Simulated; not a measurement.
# Sn6Sb2Al, r2SCAN: a self-consistent calculation at fixed positions

Program: an electronic-structure code (development build), plane waves with its own PAW datasets. The cell is a crystal's, with a point defect. It was generated, and needn't be a real material.

## Input

Lengths are in Å, energies in eV and positions fractional. Keys for the starting density, mixing and convergence are left out.

```yaml
crystal:
  lattice:
    - [-4.035111, -0.018664, 4.033484]
    - [4.040029, -0.07954, 4.038402]
    - [-0.060876, 8.003255, -0.098204]
  atoms:
    - { symbol: Sn, position: [0.013089, 0.03203, 0.506957] }
    - { symbol: Sn, position: [0.494888, 0.498606, 0.013898] }
    - { symbol: Sb, position: [0.034688, 0.017548, 0.999623] }
    - { symbol: Sb, position: [0.495172, 0.500562, 0.501106] }
    - { symbol: Sn, position: [0.966698, 0.464395, 0.227753] }
    - { symbol: Sn, position: [0.502609, 0.007272, 0.736266] }
    - { symbol: Sn, position: [0.999398, 0.488424, 0.769106] }
    - { symbol: Sn, position: [0.486001, 0.979818, 0.23174] }
    - { symbol: Al, position: [0.178873, 0.690361, 0.054131] }
kpoints:
  mp_grid: { grid: [3, 3, 3], shift: [0.5, 0.0, 0.0] }
magnetization:
  spin_polarized: false
scf:
  occupations: { method: methfessel_paxton, width: 0.0581 }
  lower_state_search: "off"
hamiltonian:
  pseudopotentials: { kind: paw }
  xc: r2scan
basis:
  ecutwfc: 500
```

## Result

- Free energy: -49762.3674 eV per cell, -5529.1519 eV per atom (its zero depends on the PAW datasets)
- Energy extrapolated to zero smearing: -49762.3678 eV per cell
- Valence electrons: 117
- k-points at the start of the run: 14
- Spin: not polarised

Electrons near each atom are the smooth valence density's integral over a sphere (radii in Å: Sn 1.40, Sb 1.40, Al 1.40). The spheres may overlap, only waves up to 11 Å⁻¹ are summed, and the values aren't ionic charges.

| Atom | Electrons |
|---|---|
| Sn 1 | 12.00 |
| Sn 2 | 12.41 |
| Sb 3 | 13.33 |
| Sb 4 | 12.87 |
| Sn 5 | 12.27 |
| Sn 6 | 12.00 |
| Sn 7 | 12.07 |
| Sn 8 | 12.09 |
| Al 9 | 3.44 |

Long-wave Fourier components of the smooth valence density, as its integral over the cell times exp(-iG·r), in electrons:

| h k l | d, Å | Re | Im |
|---|---|---|---|
| 0 0 1 | 8.001 | 5.93 | -1.19 |
| 0 1 0 | 5.711 | -0.87 | -4.48 |
| 1 0 0 | 5.705 | 0.29 | -4.56 |
| 0 1 -1 | 4.711 | -1.88 | 0.51 |
| 1 0 -1 | 4.660 | 4.11 | -4.10 |
| 1 0 1 | 4.631 | 5.30 | -1.45 |
| 0 1 1 | 4.588 | -0.20 | 3.26 |
| 1 -1 0 | 4.037 | 0.34 | 1.47 |
| 1 1 0 | 4.035 | 2.88 | -11.2 |
| 0 0 2 | 4.000 | 3.69 | -7.89 |
| 1 1 -1 | 3.639 | 3.39 | 0.89 |
| 1 -1 1 | 3.627 | -3.50 | -2.21 |
| 1 -1 -1 | 3.583 | -3.63 | -2.24 |
| 1 1 1 | 3.568 | -7.25 | -2.34 |

This state isn't known to be the ground state.
